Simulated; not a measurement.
# Si2PrOs2, PBEsol with spin-orbit coupling: a self-consistent calculation at fixed positions

Program: an electronic-structure code (development build), plane waves with its own PAW datasets. The cell is a known structure type with other elements put in, then strained and with its atoms displaced. It was generated, and needn't be a real material.

## Input

Lengths are in Å, energies in eV and positions fractional. Keys for the starting density, mixing and convergence are left out.

```yaml
crystal:
  lattice:
    - [0.004587, 4.236967, 0.012372]
    - [4.207359, 0.004587, 0.075767]
    - [2.01864, 2.106517, -4.735163]
  atoms:
    - { symbol: Si, position: [0.33162, 0.373403, 0.264429] }
    - { symbol: Si, position: [0.613055, 0.623047, 0.719895] }
    - { symbol: Pr, position: [0.944764, 0.98933, 0.011459], spin: 2, spin_axis: [0.36294, 0.37874, -0.85137] }
    - { symbol: Os, position: [0.72625, 0.2599, 0.504238], spin: 2, spin_axis: [0.36294, 0.37874, -0.85137] }
    - { symbol: Os, position: [0.224135, 0.717601, 0.503156], spin: 2, spin_axis: [0.36294, 0.37874, -0.85137] }
kpoints:
  mp_grid: { grid: [5, 5, 4], shift: [0.0, 0.5, 0.0] }
magnetization:
  noncollinear: true
  spin_orbit: true
scf:
  occupations: { method: fermi_dirac }
hamiltonian:
  pseudopotentials: { kind: paw_fr }
  xc: pbesol
basis:
  ecutwfc: 420
```

## Result

- Free energy: -30653.3241 eV per cell, -6130.6648 eV per atom (its zero depends on the PAW datasets)
- Energy extrapolated to zero smearing: -30653.2132 eV per cell
- Valence electrons: 53
- k-points at the start of the run: 100
- Spin: spinor wavefunctions
- Total spin moment of the cell: about (-0.8, -0.3, -1.7) μB

Electrons near each atom are the smooth valence density's integral over a sphere (radii in Å: Si 1.40, Pr 1.40, Os 1.40). The spheres may overlap, only waves up to 11 Å⁻¹ are summed, and the values aren't ionic charges. The spin moments are the program's own, under a smooth weight round each atom that overlaps its neighbours', so an atom can show some of a neighbour's spin and they needn't add up to the total.

| Atom | Electrons | Spin moment (x, y, z), μB |
|---|---|---|
| Si 1 | 4.13 | 0.00, 0.00, 0.00 |
| Si 2 | 4.29 | 0.00, 0.00, 0.00 |
| Pr 3 | 10.46 | -0.67, -0.28, -1.50 |
| Os 4 | 15.22 | 0.02, 0.01, 0.04 |
| Os 5 | 15.22 | 0.02, 0.01, 0.04 |

Long-wave Fourier components of the smooth valence density, as the integral over the cell of the density times exp(-iG·r), in electrons:

| h k l | d, Å | Re | Im |
|---|---|---|---|
| 0 0 1 | 4.777 | -17.1 | -0.09 |
| 0 1 0 | 3.901 | 1.90 | 0.27 |
| 1 0 0 | 3.881 | 4.95 | 2.22 |
| 1 0 1 | 3.865 | 4.59 | 1.47 |
| 0 1 1 | 3.798 | 8.35 | -0.03 |
| 1 1 1 | 2.988 | -10.3 | -1.25 |
| 1 -1 0 | 2.982 | -10.5 | 0.37 |
| 0 1 -1 | 2.584 | 7.39 | 0.76 |
| 1 1 0 | 2.568 | 18.4 | 5.06 |
| 1 -1 1 | 2.554 | 19.0 | 1.79 |
| 1 0 -1 | 2.553 | 4.93 | 1.87 |
| 1 0 2 | 2.538 | 5.33 | 1.15 |
| 1 -1 -1 | 2.505 | 17.9 | 2.92 |
| 1 1 2 | 2.500 | 17.9 | 3.60 |

This state isn't known to be the ground state. An open f shell has many self-consistent states, and a run often ends in a higher one.
